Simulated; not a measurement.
# N2Rh2Sn8, PBE: a self-consistent calculation at fixed positions

Program: an electronic-structure code (development build), plane waves with its own PAW datasets. The cell is a known structure type with other elements put in, then strained and with its atoms displaced. It was generated, and needn't be a real material.

## Input

Lengths are in Å, energies in eV and positions fractional. Keys for the starting density, mixing and convergence are left out.

```yaml
crystal:
  lattice:
    - [0.053395, 6.545754, -0.025107]
    - [6.455809, 0.053395, -0.089667]
    - [3.331945, 3.321231, -5.795082]
  atoms:
    - { symbol: "N", position: [0.966612, 0.976086, 0.021378] }
    - { symbol: "N", position: [0.49439, 0.503155, 0.983986] }
    - { symbol: Rh, position: [0.231439, 0.217439, 0.50039] }
    - { symbol: Rh, position: [0.719479, 0.713747, 0.481922] }
    - { symbol: Sn, position: [0.74206, 0.555699, 0.251774] }
    - { symbol: Sn, position: [0.503537, 0.021309, 0.282662] }
    - { symbol: Sn, position: [0.009661, 0.198303, 0.295792] }
    - { symbol: Sn, position: [0.226646, 0.725571, 0.25016] }
    - { symbol: Sn, position: [0.766, 0.251579, 0.761454] }
    - { symbol: Sn, position: [0.952562, 0.830958, 0.739315] }
    - { symbol: Sn, position: [0.474673, 0.971199, 0.75195] }
    - { symbol: Sn, position: [0.293046, 0.440033, 0.743171] }
kpoints:
  mp_grid: { grid: [3, 3, 3], shift: [0.0, 0.5, 0.5] }
magnetization:
  spin_polarized: false
scf:
  occupations: { method: fermi_dirac }
  lower_state_search: "off"
hamiltonian:
  pseudopotentials: { kind: paw }
  xc: pbe
basis:
  ecutwfc: 420
```

## Result

- Free energy: -61759.9387 eV per cell, -5146.6616 eV per atom (its zero depends on the PAW datasets)
- Energy extrapolated to zero smearing: -61759.8170 eV per cell
- Valence electrons: 156
- k-points at the start of the run: 14
- Spin: not polarised

Electrons near each atom are the smooth valence density's integral over a sphere (radii in Å: N 1.02, Rh 1.40, Sn 1.40). The spheres may overlap, only waves up to 11 Å⁻¹ are summed, and the values aren't ionic charges.

| Atom | Electrons |
|---|---|
| N 1 | 4.40 |
| N 2 | 4.32 |
| Rh 3 | 16.48 |
| Rh 4 | 16.45 |
| Sn 5 | 12.44 |
| Sn 6 | 12.31 |
| Sn 7 | 12.30 |
| Sn 8 | 12.21 |
| Sn 9 | 12.28 |
| Sn 10 | 12.35 |
| Sn 11 | 12.28 |
| Sn 12 | 12.19 |

Long-wave Fourier components of the smooth valence density, as its integral over the cell times exp(-iG·r), in electrons:

| h k l | d, Å | Re | Im |
|---|---|---|---|
| 0 0 1 | 5.736 | -26.8 | -1.14 |
| 1 0 1 | 5.703 | -1.03 | -1.78 |
| 0 1 1 | 5.691 | 5.97 | 6.41 |
| 1 0 0 | 5.667 | -2.41 | 2.21 |
| 0 1 0 | 5.560 | 8.27 | -0.10 |
| 1 1 1 | 4.633 | 3.61 | 16.6 |
| 1 -1 0 | 4.558 | 15.7 | 0.01 |
| 1 1 2 | 3.649 | -8.27 | -13.5 |
| 1 -1 -1 | 3.594 | -14.1 | -3.66 |
| 1 1 0 | 3.561 | -14.5 | -7.05 |
| 1 -1 1 | 3.544 | -20.6 | 3.60 |
| 0 1 2 | 3.330 | -1.34 | 2.21 |
| 1 0 2 | 3.312 | -3.27 | -2.95 |
| 1 0 -1 | 3.291 | -0.21 | 4.60 |

This state isn't known to be the ground state.
